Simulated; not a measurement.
# Gd2, r2SCAN +U: a self-consistent calculation at fixed positions

Program: an electronic-structure code (development build), plane waves with its own PAW datasets. The cell matches entry 9010991 of the Crystallography Open Database, at 0.980 times its volume per atom.

## Input

Lengths are in Å, energies in eV and positions fractional. Keys for the starting density, mixing and convergence are left out.

```yaml
crystal:
  lattice:
    - [3.61153446, 0.0, 0.0]
    - [-1.80576723, 3.12768221, 0.0]
    - [0.0, 0.0, 5.74369064]
  atoms:
    - { symbol: Gd, position: [0.33333, 0.66667, 0.25], spin: 7.0 }
    - { symbol: Gd, position: [0.66666, 0.33333, 0.75], spin: -7.0 }
kpoints:
  mp_grid: { grid: [6, 6, 3], shift: [0.0, 0.0, 0.5] }
magnetization:
  spin_polarized: true
scf:
  occupations: { method: fermi_dirac }
hamiltonian:
  pseudopotentials: { kind: paw }
  xc: r2scan
  hubbard:
    projectors: all-electron-ortho-atomic
    sites: [{ species: Gd, l: f, u_eff: 5.78 }]
basis:
  ecutwfc: 500
```

## Result

- Free energy: -18692.3531 eV per cell, -9346.1765 eV per atom (its zero depends on the PAW datasets)
- Energy extrapolated to zero smearing: -18692.3292 eV per cell
- Valence electrons: 36
- k-points at the start of the run: 14
- Spin: collinear
- Total spin moment of the cell: about -15.9 μB

Electrons near each atom are the smooth valence density's integral over a sphere (radii in Å: Gd 1.40). The spheres may overlap, only waves up to 11 Å⁻¹ are summed, and the values aren't ionic charges. The spin moments are the program's own, from other spheres that don't overlap.

| Atom | Electrons | Spin moment, μB |
|---|---|---|
| Gd 1 | 15.70 | -7.59 |
| Gd 2 | 15.70 | -7.59 |

Long-wave Fourier components of the smooth valence density, as its integral over the cell times exp(-iG·r), in electrons:

| h k l | d, Å | Re | Im |
|---|---|---|---|
| 0 1 0 | 3.128 | -10.6 | 0.00 |
| 1 0 0 | 3.128 | -10.6 | 0.00 |
| 1 -1 0 | 3.128 | -10.6 | 0.00 |
| 0 0 2 | 2.872 | -19.8 | 0.00 |
| 0 1 1 | 2.747 | 16.5 | 0.00 |
| 0 1 -1 | 2.747 | -16.5 | 0.00 |
| 1 0 1 | 2.747 | -16.5 | 0.00 |
| 1 0 -1 | 2.747 | 16.5 | 0.00 |
| 1 -1 1 | 2.747 | 16.5 | 0.00 |
| 1 -1 -1 | 2.747 | -16.5 | 0.00 |
| 0 1 2 | 2.115 | 7.18 | 0.00 |
| 0 1 -2 | 2.115 | 7.18 | 0.00 |
| 1 0 2 | 2.115 | 7.18 | 0.00 |
| 1 0 -2 | 2.115 | 7.18 | 0.00 |

This state isn't known to be the ground state.
